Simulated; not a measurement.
# NPr3In, a composed functional: a self-consistent calculation at fixed positions

Program: an electronic-structure code (development build), plane waves with its own PAW datasets. The cell is a known structure type with other elements put in, then strained and with its atoms displaced. It was generated, and needn't be a real material.

## Input

Lengths are in Å, energies in eV and positions fractional. Keys for the starting density, mixing and convergence are left out.

```yaml
crystal:
  lattice:
    - [4.986918, -0.165117, -0.006822]
    - [-0.165117, 4.975428, -0.089181]
    - [-0.006822, -0.089181, 5.135953]
  atoms:
    - { symbol: "N", position: [0.49456, 0.508034, 0.464264] }
    - { symbol: Pr, position: [0.49523, 0.503988, 0.008945] }
    - { symbol: Pr, position: [0.993512, 0.509524, 0.525648] }
    - { symbol: Pr, position: [0.487686, 0.988664, 0.514592] }
    - { symbol: In, position: [0.007391, 0.006693, 0.994673] }
kpoints:
  mp_grid: { grid: [4, 4, 4], shift: [0.5, 0.5, 0.0] }
magnetization:
  spin_polarized: false
scf:
  occupations: { method: fermi_dirac, width: 0.1023 }
  lower_state_search: standard
hamiltonian:
  pseudopotentials: { kind: paw }
  xc: { exchange: r2scan, correlation: pbe }
basis:
  ecutwfc: 500
```

## Result

- Free energy: -26840.3892 eV per cell, -5368.0778 eV per atom (its zero depends on the PAW datasets)
- Energy extrapolated to zero smearing: -26840.0754 eV per cell
- Valence electrons: 57
- k-points at the start of the run: 32
- Spin: not polarised

Electrons near each atom are the smooth valence density's integral over a sphere (radii in Å: N 1.02, Pr 1.40, In 1.40). The spheres may overlap, only waves up to 11 Å⁻¹ are summed, and the values aren't ionic charges.

| Atom | Electrons |
|---|---|
| N 1 | 4.86 |
| Pr 2 | 10.45 |
| Pr 3 | 10.44 |
| Pr 4 | 10.45 |
| In 5 | 11.48 |

Long-wave Fourier components of the smooth valence density, as its integral over the cell times exp(-iG·r), in electrons:

| h k l | d, Å | Re | Im |
|---|---|---|---|
| 0 0 1 | 5.133 | -2.93 | 1.21 |
| 1 0 0 | 4.979 | -3.09 | -1.26 |
| 0 1 0 | 4.965 | -3.10 | 1.23 |
| 1 -1 0 | 3.638 | 5.80 | -0.06 |
| 0 1 -1 | 3.634 | 5.68 | -2.42 |
| 1 0 -1 | 3.582 | 5.75 | -2.27 |
| 1 0 1 | 3.566 | 5.69 | 1.81 |
| 0 1 1 | 3.507 | 5.54 | -0.19 |
| 1 1 0 | 3.405 | 5.75 | -1.62 |
| 1 -1 1 | 3.001 | 20.8 | -1.68 |
| 1 -1 -1 | 2.937 | 19.8 | 2.71 |
| 1 1 -1 | 2.874 | 19.2 | 2.23 |
| 1 1 1 | 2.802 | 18.7 | -1.93 |
| 0 0 2 | 2.567 | 21.8 | -0.92 |

This state isn't known to be the ground state.
